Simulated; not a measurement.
# F12Fe2Sn2, PBE +U: a self-consistent calculation at fixed positions

Program: an electronic-structure code (development build), plane waves with its own PAW datasets. The cell matches entry 1537432 of the Crystallography Open Database, at 0.990 times its volume per atom.

## Input

Lengths are in Å, energies in eV and positions fractional. Keys for the starting density, mixing and convergence are left out.

```yaml
crystal:
  lattice:
    - [0.0, 3.0327803, 9.34495913]
    - [5.25292252, 0.0, 0.0]
    - [0.0, -3.0327803, 4.67247957]
  atoms:
    - { symbol: F, position: [0.115, 0.306, 0.019] }
    - { symbol: F, position: [0.615, 0.806, 0.019] }
    - { symbol: F, position: [0.22, 0.799, 0.809] }
    - { symbol: F, position: [0.72, 0.299, 0.809] }
    - { symbol: F, position: [0.414, 0.395, 0.421] }
    - { symbol: F, position: [0.914, 0.895, 0.421] }
    - { symbol: F, position: [0.385, 0.194, 0.981] }
    - { symbol: F, position: [0.885, 0.694, 0.981] }
    - { symbol: F, position: [0.28, 0.701, 0.191] }
    - { symbol: F, position: [0.78, 0.201, 0.191] }
    - { symbol: F, position: [0.086, 0.105, 0.579] }
    - { symbol: F, position: [0.586, 0.605, 0.579] }
    - { symbol: Fe, position: [0.0, 0.5, 0.5], spin: 4.0 }
    - { symbol: Fe, position: [0.5, 0.0, 0.5], spin: -4.0 }
    - { symbol: Sn, position: [0.0, 0.0, 0.0] }
    - { symbol: Sn, position: [0.5, 0.5, 0.0] }
  symmetry: { detect: false, time_reversal: true }
kpoints:
  mp_grid: { grid: [3, 4, 4], shift: [0.5, 0.5, 0.0] }
magnetization:
  spin_polarized: true
scf:
  occupations: { method: fermi_dirac }
  lower_state_search: "off"
hamiltonian:
  pseudopotentials: { kind: paw }
  xc: pbe
  hubbard:
    projectors: all-electron-ortho-atomic
    sites: [{ species: Fe, l: d, u_eff: 2.37 }]
basis:
  ecutwfc: 420
```

## Result

- Free energy: -30708.6241 eV per cell, -1919.2890 eV per atom (its zero depends on the PAW datasets)
- Energy extrapolated to zero smearing: -30708.6241 eV per cell
- Valence electrons: 144
- k-points at the start of the run: 24
- Spin: collinear
- Total spin moment of the cell: about 0.0 μB

Electrons near each atom are the smooth valence density's integral over a sphere (radii in Å: F 0.96, Fe 1.40, Sn 1.40). The spheres may overlap, only waves up to 11 Å⁻¹ are summed, and the values aren't ionic charges. The spin moments are the program's own, from other spheres that don't overlap.

| Atom | Electrons | Spin moment, μB |
|---|---|---|
| F 1 | 6.69 | 0.01 |
| F 2 | 6.69 | -0.01 |
| F 3 | 6.69 | -0.01 |
| F 4 | 6.69 | 0.01 |
| F 5 | 6.69 | -0.01 |
| F 6 | 6.69 | 0.01 |
| F 7 | 6.69 | -0.01 |
| F 8 | 6.69 | 0.01 |
| F 9 | 6.69 | 0.01 |
| F 10 | 6.69 | -0.01 |
| F 11 | 6.69 | 0.01 |
| F 12 | 6.69 | -0.01 |
| Fe 13 | 14.42 | 3.67 |
| Fe 14 | 14.42 | -3.67 |
| Sn 15 | 12.73 | 0.00 |
| Sn 16 | 12.73 | 0.00 |

Long-wave Fourier components of the smooth valence density, as its integral over the cell times exp(-iG·r), in electrons:

| h k l | d, Å | Re | Im |
|---|---|---|---|
| 2 0 1 | 4.673 | -5.05 | 0.00 |
| 0 0 1 | 4.327 | 6.16 | 0.00 |
| 1 1 0 | 4.327 | 6.23 | 0.00 |
| 1 -1 0 | 4.327 | 6.26 | 0.00 |
| 2 0 0 | 3.816 | 35.5 | 0.00 |
| 1 1 1 | 3.816 | 35.4 | 0.00 |
| 1 -1 1 | 3.816 | 35.4 | 0.00 |
| 2 0 2 | 2.776 | 43.5 | 0.00 |
| 3 1 1 | 2.776 | 43.5 | 0.00 |
| 3 -1 1 | 2.776 | 43.5 | 0.00 |
| 1 1 -1 | 2.627 | 8.48 | 0.00 |
| 1 -1 -1 | 2.627 | 8.49 | 0.00 |
| 0 2 0 | 2.627 | 8.30 | 0.00 |
| 4 0 1 | 2.387 | -15.6 | 0.00 |

This state isn't known to be the ground state.
